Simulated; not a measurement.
# F6PdZn, r2SCAN +U with spin-orbit coupling: a self-consistent calculation at fixed positions

Program: an electronic-structure code (development build), plane waves with its own PAW datasets. The cell matches entry 1537400 of the Crystallography Open Database, at 0.978 times its volume per atom.

## Input

Lengths are in Å, energies in eV and positions fractional. Keys for the starting density, mixing and convergence are left out.

```yaml
crystal:
  lattice:
    - [2.456875, 4.255427, 0.0]
    - [-2.456875, 4.255427, 0.0]
    - [0.0, -2.836951, 4.529912]
  atoms:
    - { symbol: F, position: [0.244, 0.624, 0.775] }
    - { symbol: F, position: [0.907, 0.244, 0.775] }
    - { symbol: F, position: [0.624, 0.907, 0.775] }
    - { symbol: F, position: [0.756, 0.376, 0.225] }
    - { symbol: F, position: [0.093, 0.756, 0.225] }
    - { symbol: F, position: [0.376, 0.093, 0.225] }
    - { symbol: Pd, position: [0.0, 0.0, 0.0], spin: 1, spin_axis: [0.0, -0.53077, 0.84751] }
    - { symbol: Zn, position: [0.5, 0.5, 0.5] }
kpoints:
  mp_grid: { grid: [5, 5, 4], shift: [0.0, 0.0, 0.5] }
magnetization:
  noncollinear: true
  spin_orbit: true
scf:
  occupations: { method: fermi_dirac }
hamiltonian:
  pseudopotentials: { kind: paw_fr }
  xc: r2scan
  hubbard:
    projectors: all-electron-ortho-atomic
    sites: [{ species: Pd, l: d, u: 1.83, j: 0.44 }]
basis:
  ecutwfc: 500
```

## Result

- Free energy: -15156.6280 eV per cell, -1894.5785 eV per atom (its zero depends on the PAW datasets)
- Energy extrapolated to zero smearing: -15156.6280 eV per cell
- Valence electrons: 72
- k-points at the start of the run: 50
- Spin: spinor wavefunctions, with every site's spin moment under 0.01 μB

Electrons near each atom are the smooth valence density's integral over a sphere (radii in Å: F 0.96, Pd 1.40, Zn 1.40). The spheres may overlap, only waves up to 11 Å⁻¹ are summed, and the values aren't ionic charges.

| Atom | Electrons |
|---|---|
| F 1 | 6.79 |
| F 2 | 6.79 |
| F 3 | 6.79 |
| F 4 | 6.79 |
| F 5 | 6.79 |
| F 6 | 6.79 |
| Pd 7 | 18.98 |
| Zn 8 | 11.32 |

Eigenvalues of the Hubbard occupation matrices (spin and orbital together):

- Pd 7 4d: 0.46 0.46 0.46 0.46 0.98 0.98 0.98 0.98 0.98 0.98

Long-wave Fourier components of the smooth valence density, as its integral over the cell times exp(-iG·r), in electrons:

| h k l | d, Å | Re | Im |
|---|---|---|---|
| 0 0 1 | 4.530 | 10.4 | 0.00 |
| 1 0 0 | 4.061 | 6.05 | 0.00 |
| 0 1 0 | 4.061 | 6.05 | 0.00 |
| 1 1 -1 | 4.061 | 6.05 | 0.00 |
| 1 0 -1 | 3.607 | 25.0 | 0.00 |
| 0 1 -1 | 3.607 | 25.0 | 0.00 |
| 1 1 0 | 3.607 | 25.0 | 0.00 |
| 0 1 1 | 2.655 | 15.7 | 0.00 |
| 1 0 1 | 2.655 | 15.7 | 0.00 |
| 1 1 -2 | 2.655 | 15.7 | 0.00 |
| 1 -1 0 | 2.457 | 3.04 | 0.00 |
| 1 2 -1 | 2.457 | 3.04 | 0.00 |
| 2 1 -1 | 2.457 | 3.04 | 0.00 |
| 0 1 -2 | 2.291 | 0.90 | 0.00 |

This state isn't known to be the ground state.
